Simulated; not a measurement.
# LaO6Ba2Ir, PBE: a self-consistent calculation at fixed positions

Program: an electronic-structure code (development build), plane waves with its own PAW datasets. The cell is a known structure type with other elements put in, at an estimated volume. It was generated, and needn't be a real material.

## Input

Lengths are in Å, energies in eV and positions fractional. Keys for the starting density, mixing and convergence are left out.

```yaml
crystal:
  lattice:
    - [2.989727, 3.040733, 4.269822]
    - [2.992898, -3.019886, 4.269822]
    - [6.03181, 0.0, 0.0]
  atoms:
    - { symbol: La, position: [0.5, 0.5, 0.0] }
    - { symbol: O, position: [0.207, 0.749, 0.296] }
    - { symbol: O, position: [0.793, 0.251, 0.704] }
    - { symbol: O, position: [0.803, 0.247, 0.236] }
    - { symbol: O, position: [0.197, 0.753, 0.764] }
    - { symbol: Ba, position: [0.752, 0.74, 0.258] }
    - { symbol: Ba, position: [0.248, 0.26, 0.742] }
    - { symbol: Ir, position: [0.0, 0.0, 0.5] }
    - { symbol: O, position: [0.262, 0.188, 0.278] }
    - { symbol: O, position: [0.738, 0.812, 0.722] }
kpoints:
  mp_grid: { grid: [4, 4, 4], shift: [0.5, 0.5, 0.0] }
magnetization:
  spin_polarized: false
scf:
  occupations: { method: cold, width: 0.0452 }
  lower_state_search: "off"
hamiltonian:
  pseudopotentials: { kind: paw }
  xc: pbe
basis:
  ecutwfc: 420
```

## Result

- Free energy: -33497.0200 eV per cell, -3349.7020 eV per atom (its zero depends on the PAW datasets)
- Energy extrapolated to zero smearing: -33497.0195 eV per cell
- Valence electrons: 84
- k-points at the start of the run: 32
- Spin: not polarised

Electrons near each atom are the smooth valence density's integral over a sphere (radii in Å: La 1.40, O 0.95, Ba 1.40, Ir 1.40). The spheres may overlap, only waves up to 11 Å⁻¹ are summed, and the values aren't ionic charges.

| Atom | Electrons |
|---|---|
| La 1 | 8.47 |
| O 2 | 5.69 |
| O 3 | 5.69 |
| O 4 | 5.68 |
| O 5 | 5.68 |
| Ba 6 | 7.36 |
| Ba 7 | 7.36 |
| Ir 8 | 16.73 |
| O 9 | 5.69 |
| O 10 | 5.69 |

Long-wave Fourier components of the smooth valence density, as its integral over the cell times exp(-iG·r), in electrons:

| h k l | d, Å | Re | Im |
|---|---|---|---|
| 1 0 0 | 4.948 | 12.0 | 0.00 |
| 0 0 1 | 4.940 | -10.9 | 0.00 |
| 0 1 0 | 4.937 | 9.67 | 0.00 |
| 1 1 1 | 4.913 | -10.3 | 0.00 |
| 0 1 1 | 4.276 | -18.5 | 0.00 |
| 1 0 1 | 4.274 | -18.4 | 0.00 |
| 1 1 0 | 4.270 | 18.0 | 0.00 |
| 1 0 -1 | 3.030 | -12.4 | 0.00 |
| 1 -1 0 | 3.030 | 11.6 | 0.00 |
| 0 1 -1 | 3.024 | -12.8 | 0.00 |
| 2 1 1 | 3.017 | -12.8 | 0.00 |
| 1 1 2 | 3.016 | 12.2 | 0.00 |
| 1 2 1 | 3.013 | -12.7 | 0.00 |
| 1 -1 -1 | 2.585 | -1.96 | 0.00 |

This state isn't known to be the ground state.
